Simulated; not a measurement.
# Fe4P2O10, a composed functional: a self-consistent calculation at fixed positions

Program: an electronic-structure code (development build), plane waves with its own PAW datasets. The cell matches entry 1545076 of the Crystallography Open Database, at 0.963 times its volume per atom.

## Input

Lengths are in Å, energies in eV and positions fractional. Keys for the starting density, mixing and convergence are left out.

```yaml
crystal:
  lattice:
    - [-2.63738775, 2.63738775, 6.16409216]
    - [2.63738775, -2.63738775, 6.16409216]
    - [2.63738775, 2.63738775, -6.16409216]
  atoms:
    - { symbol: Fe, position: [0.5, 0.5, 0.0] }
    - { symbol: Fe, position: [0.5, 0.0, 0.0] }
    - { symbol: Fe, position: [0.0, 0.5, 0.5] }
    - { symbol: Fe, position: [0.5, 0.5, 0.5] }
    - { symbol: P, position: [0.875, 0.125, 0.75] }
    - { symbol: P, position: [0.125, 0.875, 0.25] }
    - { symbol: O, position: [0.2963, 0.8077, 0.4886] }
    - { symbol: O, position: [0.8077, 0.8191, 0.5114] }
    - { symbol: O, position: [0.8191, 0.8077, 0.0114] }
    - { symbol: O, position: [0.8077, 0.2963, 0.9886] }
    - { symbol: O, position: [0.7037, 0.1923, 0.5114] }
    - { symbol: O, position: [0.1923, 0.7037, 0.0114] }
    - { symbol: O, position: [0.1809, 0.1923, 0.9886] }
    - { symbol: O, position: [0.1923, 0.1809, 0.4886] }
    - { symbol: O, position: [0.625, 0.375, 0.25] }
    - { symbol: O, position: [0.375, 0.625, 0.75] }
kpoints:
  mp_grid: { grid: [4, 4, 5], shift: [0.0, 0.0, 0.0] }
magnetization:
  spin_polarized: false
scf:
  occupations: { method: methfessel_paxton, width: 0.0486 }
  lower_state_search: "off"
hamiltonian:
  pseudopotentials: { kind: paw }
  xc: { exchange: { rpw86: 0.81, rpbe: 0.19 }, correlation: pbe }
basis:
  ecutwfc: 420
```

## Result

- Free energy: -25263.4807 eV per cell, -1578.9675 eV per atom (its zero depends on the PAW datasets)
- Energy extrapolated to zero smearing: -25263.4807 eV per cell
- Valence electrons: 134
- k-points at the start of the run: 27
- Spin: not polarised

Electrons near each atom are the smooth valence density's integral over a sphere (radii in Å: Fe 1.40, P 1.39, O 0.95). The spheres may overlap, only waves up to 11 Å⁻¹ are summed, and the values aren't ionic charges.

| Atom | Electrons |
|---|---|
| Fe 1 | 15.97 |
| Fe 2 | 15.97 |
| Fe 3 | 15.97 |
| Fe 4 | 15.97 |
| P 5 | 10.38 |
| P 6 | 10.38 |
| O 7 | 5.95 |
| O 8 | 5.95 |
| O 9 | 5.95 |
| O 10 | 5.95 |
| O 11 | 5.95 |
| O 12 | 5.95 |
| O 13 | 5.95 |
| O 14 | 5.95 |
| O 15 | 5.63 |
| O 16 | 5.63 |

Long-wave Fourier components of the smooth valence density, as its integral over the cell times exp(-iG·r), in electrons:

| h k l | d, Å | Re | Im |
|---|---|---|---|
| 0 1 0 | 4.849 | -21.6 | 0.00 |
| 0 1 -1 | 4.849 | 21.6 | 0.00 |
| 1 0 0 | 4.849 | -21.6 | 0.00 |
| 1 0 -1 | 4.849 | -21.6 | 0.00 |
| 1 2 -2 | 3.242 | -35.3 | 0.00 |
| 1 2 -1 | 3.242 | -35.3 | 0.00 |
| 2 1 -2 | 3.242 | -35.3 | 0.00 |
| 2 1 -1 | 3.242 | 35.3 | 0.00 |
| 0 2 -1 | 3.191 | -14.4 | 0.00 |
| 1 1 0 | 3.191 | 14.4 | 0.00 |
| 1 1 -2 | 3.191 | -14.4 | 0.00 |
| 2 0 -1 | 3.191 | 14.4 | 0.00 |
| 2 2 -2 | 3.082 | 37.8 | 0.00 |
| 1 -1 1 | 2.637 | -10.4 | 0.00 |

This state isn't known to be the ground state.
